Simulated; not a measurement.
# LiCs2F6Ga, PBE: a self-consistent calculation at fixed positions

Program: an electronic-structure code (development build), plane waves with its own PAW datasets. The cell matches entry 1529579 of the Crystallography Open Database, at 0.988 times its volume per atom.

## Input

Lengths are in Å, energies in eV and positions fractional. Keys for the starting density, mixing and convergence are left out.

```yaml
crystal:
  lattice:
    - [3.111633, 5.389503, 0.0]
    - [-3.111633, 5.389503, 0.0]
    - [0.0, 0.0, 5.065055]
  atoms:
    - { symbol: Li, position: [0.0, 0.0, 0.5] }
    - { symbol: Cs, position: [0.3333, 0.3333, 0.2699] }
    - { symbol: Cs, position: [0.6666, 0.6667, 0.7301] }
    - { symbol: F, position: [0.1388, 0.1392, 0.7618] }
    - { symbol: F, position: [0.722, 0.1388, 0.7618] }
    - { symbol: F, position: [0.1392, 0.722, 0.7618] }
    - { symbol: F, position: [0.278, 0.8608, 0.2382] }
    - { symbol: F, position: [0.8608, 0.8612, 0.2382] }
    - { symbol: F, position: [0.8612, 0.278, 0.2382] }
    - { symbol: Ga, position: [0.0, 0.0, 0.0] }
kpoints:
  mp_grid: { grid: [4, 4, 4], shift: [0.0, 0.0, 0.5] }
magnetization:
  spin_polarized: false
scf:
  occupations: { method: fermi_dirac }
  lower_state_search: "off"
hamiltonian:
  pseudopotentials: { kind: paw }
  xc: pbe
basis:
  ecutwfc: 420
```

## Result

- Free energy: -20190.8960 eV per cell, -2019.0896 eV per atom (its zero depends on the PAW datasets)
- Energy extrapolated to zero smearing: -20190.8960 eV per cell
- Valence electrons: 76
- k-points at the start of the run: 20
- Spin: not polarised

Electrons near each atom are the smooth valence density's integral over a sphere (radii in Å: Li 1.40, Cs 1.40, F 0.96, Ga 1.40). The spheres may overlap, only waves up to 11 Å⁻¹ are summed, and the values aren't ionic charges.

| Atom | Electrons |
|---|---|
| Li 1 | 3.80 |
| Cs 2 | 6.68 |
| Cs 3 | 6.68 |
| F 4 | 6.72 |
| F 5 | 6.72 |
| F 6 | 6.72 |
| F 7 | 6.72 |
| F 8 | 6.72 |
| F 9 | 6.72 |
| Ga 10 | 13.09 |

Long-wave Fourier components of the smooth valence density, as its integral over the cell times exp(-iG·r), in electrons:

| h k l | d, Å | Re | Im |
|---|---|---|---|
| 0 1 0 | 5.389 | 22.0 | 0.00 |
| 1 0 0 | 5.389 | 22.0 | 0.00 |
| 1 1 0 | 5.389 | 22.0 | 0.00 |
| 0 0 1 | 5.065 | 10.0 | 0.00 |
| 0 1 1 | 3.691 | 8.55 | 0.00 |
| 0 1 -1 | 3.691 | 9.91 | 0.00 |
| 1 1 1 | 3.691 | 9.91 | 0.00 |
| 1 1 -1 | 3.691 | 8.55 | 0.00 |
| 1 0 1 | 3.691 | 8.55 | 0.00 |
| 1 0 -1 | 3.691 | 9.91 | 0.00 |
| 1 2 0 | 3.112 | 9.16 | 0.05 |
| 1 -1 0 | 3.112 | 9.16 | 0.05 |
| 2 1 0 | 3.112 | 9.16 | -0.05 |
| 0 2 0 | 2.695 | -5.46 | 0.00 |

This state isn't known to be the ground state.
